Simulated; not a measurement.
# Mo6Si2, r2SCAN: a self-consistent calculation at fixed positions

Program: an electronic-structure code (development build), plane waves with its own PAW datasets. The cell is strained, with displaced atoms. It was generated, and needn't be a real material.

## Input

Lengths are in Å, energies in eV and positions fractional. Keys for the starting density, mixing and convergence are left out.

```yaml
crystal:
  lattice:
    - [4.897977, -0.027608, -0.073681]
    - [-0.027608, 4.949215, 0.022927]
    - [-0.073681, 0.022927, 5.0787]
  atoms:
    - { symbol: Mo, position: [0.246137, 0.973982, 0.483565] }
    - { symbol: Mo, position: [0.501865, 0.753304, 0.015011] }
    - { symbol: Mo, position: [0.748177, 0.996767, 0.499953] }
    - { symbol: Mo, position: [0.518424, 0.280179, 0.017992] }
    - { symbol: Mo, position: [0.008507, 0.530184, 0.750981] }
    - { symbol: Mo, position: [0.004655, 0.499209, 0.233407] }
    - { symbol: Si, position: [0.989191, 0.00191, 0.998024] }
    - { symbol: Si, position: [0.482966, 0.516568, 0.49647] }
kpoints:
  mp_grid: { grid: [4, 4, 4], shift: [0.0, 0.0, 0.0] }
magnetization:
  spin_polarized: false
scf:
  occupations: { method: tetrahedron }
  lower_state_search: "off"
hamiltonian:
  pseudopotentials: { kind: paw }
  xc: r2scan
basis:
  ecutwfc: 500
```

## Result

- Free energy: -31085.1521 eV per cell, -3885.6440 eV per atom (its zero depends on the PAW datasets)
- Valence electrons: 92
- k-points at the start of the run: 36
- Spin: not polarised

Electrons near each atom are the smooth valence density's integral over a sphere (radii in Å: Mo 1.40, Si 1.40). The spheres may overlap, only waves up to 11 Å⁻¹ are summed, and the values aren't ionic charges.

| Atom | Electrons |
|---|---|
| Mo 1 | 12.92 |
| Mo 2 | 12.95 |
| Mo 3 | 12.87 |
| Mo 4 | 12.90 |
| Mo 5 | 12.85 |
| Mo 6 | 12.88 |
| Si 7 | 3.62 |
| Si 8 | 3.67 |

Long-wave Fourier components of the smooth valence density, as its integral over the cell times exp(-iG·r), in electrons:

| h k l | d, Å | Re | Im |
|---|---|---|---|
| 0 0 1 | 5.077 | 1.18 | -3.46 |
| 0 1 0 | 4.949 | -1.82 | 4.52 |
| 1 0 0 | 4.896 | 0.20 | 0.40 |
| 1 0 -1 | 3.577 | -13.3 | -0.59 |
| 0 1 1 | 3.560 | -19.1 | -2.28 |
| 0 1 -1 | 3.528 | -15.5 | -1.09 |
| 1 -1 0 | 3.500 | -15.3 | -0.34 |
| 1 0 1 | 3.474 | -14.2 | 3.27 |
| 1 1 0 | 3.462 | -10.6 | 2.21 |
| 1 -1 -1 | 2.919 | 0.28 | -0.26 |
| 1 1 -1 | 2.880 | 2.29 | -0.23 |
| 1 -1 1 | 2.845 | 1.01 | -0.11 |
| 1 1 1 | 2.841 | -2.20 | -0.65 |
| 0 0 2 | 2.538 | 13.6 | -2.52 |

This state isn't known to be the ground state.
